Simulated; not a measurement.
# Ag4I4, PBE: a self-consistent calculation at fixed positions

Program: an electronic-structure code (development build), plane waves with its own PAW datasets. The cell is a crystal's, with a point defect. It was generated, and needn't be a real material.

## Input

Lengths are in Å, energies in eV and positions fractional. Keys for the starting density, mixing and convergence are left out.

```yaml
crystal:
  lattice:
    - [-3.2085, -0.008752, 3.194233]
    - [3.180438, -6.342568, 3.183674]
    - [3.178562, 6.323188, 3.14679]
  atoms:
    - { symbol: Ag, position: [0.994778, 0.115292, 0.365792] }
    - { symbol: I, position: [0.992221, 0.614417, 0.868276] }
    - { symbol: Ag, position: [0.497471, 0.117558, 0.867653] }
    - { symbol: Ag, position: [0.48551, 0.62522, 0.369543] }
    - { symbol: I, position: [0.999365, 0.994139, 0.989463] }
    - { symbol: I, position: [0.034089, 0.492273, 0.499895] }
    - { symbol: Ag, position: [0.512433, 0.021726, 0.506934] }
    - { symbol: I, position: [0.516036, 0.50573, 0.991941] }
kpoints:
  mp_grid: { grid: [4, 3, 3], shift: [0.0, 0.0, 0.0] }
magnetization:
  spin_polarized: false
scf:
  occupations: { method: fermi_dirac }
  lower_state_search: "off"
hamiltonian:
  pseudopotentials: { kind: paw }
  xc: pbe
basis:
  ecutwfc: 420
```

## Result

- Free energy: -60407.6085 eV per cell, -7550.9511 eV per atom (its zero depends on the PAW datasets)
- Energy extrapolated to zero smearing: -60407.5516 eV per cell
- Valence electrons: 144
- k-points at the start of the run: 19
- Spin: not polarised

Electrons near each atom are the smooth valence density's integral over a sphere (radii in Å: Ag 1.40, I 1.40). The spheres may overlap, only waves up to 11 Å⁻¹ are summed, and the values aren't ionic charges.

| Atom | Electrons |
|---|---|
| Ag 1 | 18.01 |
| I 2 | 15.32 |
| Ag 3 | 18.04 |
| Ag 4 | 17.99 |
| I 5 | 15.18 |
| I 6 | 15.18 |
| Ag 7 | 18.03 |
| I 8 | 15.20 |

Long-wave Fourier components of the smooth valence density, as its integral over the cell times exp(-iG·r), in electrons:

| h k l | d, Å | Re | Im |
|---|---|---|---|
| 0 1 0 | 7.337 | 4.42 | -3.02 |
| 0 0 1 | 7.307 | -3.84 | 0.80 |
| 0 1 -1 | 6.333 | -3.29 | 0.76 |
| 1 0 0 | 4.527 | -5.06 | -0.71 |
| 0 1 1 | 4.486 | 0.28 | 3.29 |
| 1 0 -1 | 3.859 | 2.46 | 6.20 |
| 1 -1 0 | 3.855 | -1.56 | 4.05 |
| 1 1 0 | 3.850 | -0.17 | 2.41 |
| 1 0 1 | 3.838 | 0.39 | 0.86 |
| 0 2 -1 | 3.826 | 0.52 | 1.59 |
| 0 1 -2 | 3.814 | 0.75 | -2.40 |
| 1 1 -1 | 3.690 | 46.6 | 47.8 |
| 1 -1 1 | 3.676 | 51.9 | -57.0 |
| 0 2 0 | 3.668 | 53.4 | -57.0 |

This state isn't known to be the ground state.
